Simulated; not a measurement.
# Ni3LaGa2, r2SCAN: a self-consistent calculation at fixed positions

Program: an electronic-structure code (development build), plane waves with its own PAW datasets. The cell is a known structure type with other elements put in, then strained and with its atoms displaced. It was generated, and needn't be a real material.

## Input

Lengths are in Å, energies in eV and positions fractional. Keys for the starting density, mixing and convergence are left out.

```yaml
crystal:
  lattice:
    - [5.527428, 0.009036, -0.035457]
    - [-2.755888, 4.69555, 0.02326]
    - [-0.024784, 0.004465, 3.72441]
  atoms:
    - { symbol: Ni, position: [0.507843, 0.938213, 0.491411] }
    - { symbol: Ni, position: [0.476205, 0.533038, 0.459574] }
    - { symbol: Ni, position: [0.975916, 0.484393, 0.496251] }
    - { symbol: La, position: [0.972686, 0.985901, 0.952523] }
    - { symbol: Ga, position: [0.370139, 0.716101, 0.989947] }
    - { symbol: Ga, position: [0.705168, 0.296921, 0.020902] }
kpoints:
  mp_grid: { grid: [4, 4, 5], shift: [0.5, 0.0, 0.0] }
magnetization:
  spin_polarized: false
scf:
  occupations: { method: fermi_dirac, width: 0.0222 }
  lower_state_search: "off"
hamiltonian:
  pseudopotentials: { kind: paw }
  xc: r2scan
basis:
  ecutwfc: 500
```

## Result

- Free energy: -31381.8056 eV per cell, -5230.3009 eV per atom (its zero depends on the PAW datasets)
- Energy extrapolated to zero smearing: -31381.8023 eV per cell
- Valence electrons: 91
- k-points at the start of the run: 40
- Spin: not polarised

Electrons near each atom are the smooth valence density's integral over a sphere (radii in Å: Ni 1.38, La 1.40, Ga 1.40). The spheres may overlap, only waves up to 11 Å⁻¹ are summed, and the values aren't ionic charges.

| Atom | Electrons |
|---|---|
| Ni 1 | 18.33 |
| Ni 2 | 17.90 |
| Ni 3 | 17.76 |
| La 4 | 8.26 |
| Ga 5 | 12.89 |
| Ga 6 | 12.45 |

Long-wave Fourier components of the smooth valence density, as its integral over the cell times exp(-iG·r), in electrons:

| h k l | d, Å | Re | Im |
|---|---|---|---|
| 1 0 0 | 4.771 | -19.7 | 4.67 |
| 1 -1 0 | 4.758 | -24.0 | 15.2 |
| 0 1 0 | 4.700 | -15.3 | 8.65 |
| 0 0 1 | 3.724 | -19.0 | -4.01 |
| 1 -1 -1 | 2.950 | 4.31 | -6.33 |
| 1 0 -1 | 2.950 | 7.13 | -2.96 |
| 0 1 1 | 2.922 | 12.0 | -1.60 |
| 1 0 1 | 2.922 | 8.91 | 6.70 |
| 0 1 -1 | 2.916 | 13.7 | -10.2 |
| 1 -1 1 | 2.915 | 4.80 | -7.17 |
| 2 -1 0 | 2.764 | 5.62 | -21.3 |
| 1 1 0 | 2.730 | 7.26 | -12.1 |
| 1 -2 0 | 2.722 | 11.0 | -0.28 |
| 2 0 0 | 2.386 | 29.9 | 10.4 |

This state isn't known to be the ground state.
